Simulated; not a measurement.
# Mn3Lu3As3, a composed functional: a self-consistent calculation at fixed positions

Program: an electronic-structure code (development build), plane waves with its own PAW datasets. The cell is a known structure type with other elements put in, then strained and with its atoms displaced. It was generated, and needn't be a real material.

## Input

Lengths are in Å, energies in eV and positions fractional. Keys for the starting density, mixing and convergence are left out.

```yaml
crystal:
  lattice:
    - [6.925802, 0.03429, 0.176603]
    - [-3.433205, 6.166559, -0.081872]
    - [0.101188, 0.004254, 4.240973]
  atoms:
    - { symbol: Mn, position: [0.585031, 0.013398, 0.479058] }
    - { symbol: Mn, position: [0.410433, 0.43174, 0.464993] }
    - { symbol: Mn, position: [0.0112, 0.572862, 0.484076] }
    - { symbol: Lu, position: [0.255526, 0.020195, 0.995735] }
    - { symbol: Lu, position: [0.737544, 0.723841, 0.996458] }
    - { symbol: Lu, position: [0.005323, 0.283543, 0.978728] }
    - { symbol: As, position: [0.992042, 0.996718, 0.549305] }
    - { symbol: As, position: [0.33947, 0.668819, 0.965629] }
    - { symbol: As, position: [0.655831, 0.329355, 0.984627] }
kpoints:
  mp_grid: { grid: [3, 3, 4], shift: [0.5, 0.5, 0.5] }
magnetization:
  spin_polarized: false
scf:
  occupations: { method: fermi_dirac }
  lower_state_search: "off"
hamiltonian:
  pseudopotentials: { kind: paw }
  xc: { exchange: rpbe, correlation: lyp }
basis:
  ecutwfc: 420
```

## Result

- Free energy: -70495.0480 eV per cell, -7832.7831 eV per atom (its zero depends on the PAW datasets)
- Energy extrapolated to zero smearing: -70494.7264 eV per cell
- Valence electrons: 165
- k-points at the start of the run: 18
- Spin: not polarised

Electrons near each atom are the smooth valence density's integral over a sphere (radii in Å: Mn 1.40, Lu 1.40, As 1.40). The spheres may overlap, only waves up to 11 Å⁻¹ are summed, and the values aren't ionic charges.

| Atom | Electrons |
|---|---|
| Mn 1 | 14.02 |
| Mn 2 | 14.09 |
| Mn 3 | 14.06 |
| Lu 4 | 23.09 |
| Lu 5 | 23.12 |
| Lu 6 | 23.14 |
| As 7 | 14.35 |
| As 8 | 14.24 |
| As 9 | 14.33 |

Long-wave Fourier components of the smooth valence density, as its integral over the cell times exp(-iG·r), in electrons:

| h k l | d, Å | Re | Im |
|---|---|---|---|
| 0 1 0 | 6.184 | 3.28 | -3.26 |
| 1 0 0 | 6.064 | 8.96 | -1.64 |
| 1 -1 0 | 6.014 | 9.82 | 0.70 |
| 0 0 1 | 4.237 | 36.3 | 5.62 |
| 1 1 0 | 3.557 | -5.43 | -18.2 |
| 1 0 1 | 3.547 | 2.14 | 6.08 |
| 1 -1 1 | 3.534 | 3.22 | -2.98 |
| 1 -2 0 | 3.526 | 1.44 | -27.6 |
| 0 1 1 | 3.498 | -0.35 | 1.51 |
| 0 1 -1 | 3.493 | -0.79 | -5.39 |
| 2 -1 0 | 3.460 | -1.35 | 17.2 |
| 1 0 -1 | 3.403 | 1.20 | -6.34 |
| 1 -1 -1 | 3.397 | 8.30 | -6.31 |
| 0 2 0 | 3.092 | 7.69 | -4.74 |

This state isn't known to be the ground state.
